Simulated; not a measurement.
# Ca2Mn2Bi4, LDA with spin-orbit coupling: a self-consistent calculation at fixed positions

Program: an electronic-structure code (development build), plane waves with its own PAW datasets. The cell is strained, with displaced atoms. It was generated, and needn't be a real material.

## Input

Lengths are in Å, energies in eV and positions fractional. Keys for the starting density, mixing and convergence are left out.

```yaml
crystal:
  lattice:
    - [4.534606, 0.033594, -0.07312]
    - [0.033594, 4.559447, 0.0414]
    - [-0.180038, 0.101935, 10.953243]
  atoms:
    - { symbol: Ca, position: [0.007639, 0.478198, 0.723563] }
    - { symbol: Ca, position: [0.481908, 0.048205, 0.277463] }
    - { symbol: Mn, position: [0.98466, 0.003008, 0.010516], spin: 4.5, spin_axis: [0.99984, 0.00741, -0.01612] }
    - { symbol: Mn, position: [0.504616, 0.512689, 0.002996], spin: 4.5, spin_axis: [0.99984, 0.00741, -0.01612] }
    - { symbol: Bi, position: [0.982344, 0.995855, 0.496973] }
    - { symbol: Bi, position: [0.521278, 0.454712, 0.470681] }
    - { symbol: Bi, position: [0.001818, 0.478675, 0.165323] }
    - { symbol: Bi, position: [0.489669, 0.023606, 0.832784] }
kpoints:
  mp_grid: { grid: [4, 4, 2], shift: [0.0, 0.0, 0.0] }
magnetization:
  noncollinear: true
  spin_orbit: true
scf:
  occupations: { method: fermi_dirac, width: 0.0386 }
hamiltonian:
  pseudopotentials: { kind: paw_fr }
  xc: lda
basis:
  ecutwfc: 420
```

## Result

- Free energy: -59731.7734 eV per cell, -7466.4717 eV per atom (its zero depends on the PAW datasets)
- Energy extrapolated to zero smearing: -59731.7694 eV per cell
- Valence electrons: 110
- k-points at the start of the run: 32
- Spin: spinor wavefunctions
- Total spin moment of the cell: about (0.0, 0.0, 0.0) μB

Electrons near each atom are the smooth valence density's integral over a sphere (radii in Å: Ca 1.40, Mn 1.40, Bi 1.40). The spheres may overlap, only waves up to 11 Å⁻¹ are summed, and the values aren't ionic charges. The spin moments are the program's own, under a smooth weight round each atom that overlaps its neighbours', so an atom can show some of a neighbour's spin and they needn't add up to the total.

| Atom | Electrons | Spin moment (x, y, z), μB |
|---|---|---|
| Ca 1 | 8.38 | 0.00, 0.00, 0.00 |
| Ca 2 | 8.51 | 0.00, 0.00, 0.00 |
| Mn 3 | 13.97 | 1.89, 0.22, -3.00 |
| Mn 4 | 13.96 | -1.88, -0.23, 3.02 |
| Bi 5 | 12.97 | 0.00, 0.00, 0.00 |
| Bi 6 | 13.00 | 0.00, 0.00, 0.00 |
| Bi 7 | 13.05 | 0.00, 0.00, 0.00 |
| Bi 8 | 13.00 | 0.00, 0.00, 0.00 |

Long-wave Fourier components of the smooth valence density, as its integral over the cell times exp(-iG·r), in electrons:

| h k l | d, Å | Re | Im |
|---|---|---|---|
| 0 0 1 | 10.947 | 11.9 | -4.02 |
| 0 0 2 | 5.474 | 22.6 | 2.55 |
| 0 1 0 | 4.559 | 0.24 | -8.47 |
| 1 0 0 | 4.532 | -0.02 | 2.24 |
| 1 0 -1 | 4.237 | -0.50 | 2.15 |
| 0 1 1 | 4.237 | -2.27 | 8.29 |
| 0 1 -1 | 4.181 | 0.82 | -3.39 |
| 1 0 1 | 4.140 | 0.31 | -4.57 |
| 0 0 3 | 3.649 | -7.55 | -8.79 |
| 1 0 -2 | 3.549 | 0.40 | 29.4 |
| 0 1 2 | 3.536 | 2.37 | 18.6 |
| 0 1 -2 | 3.471 | -0.48 | -13.5 |
| 1 0 2 | 3.436 | 0.87 | -19.0 |
| 1 1 0 | 3.239 | 9.73 | 2.41 |

This state isn't known to be the ground state.
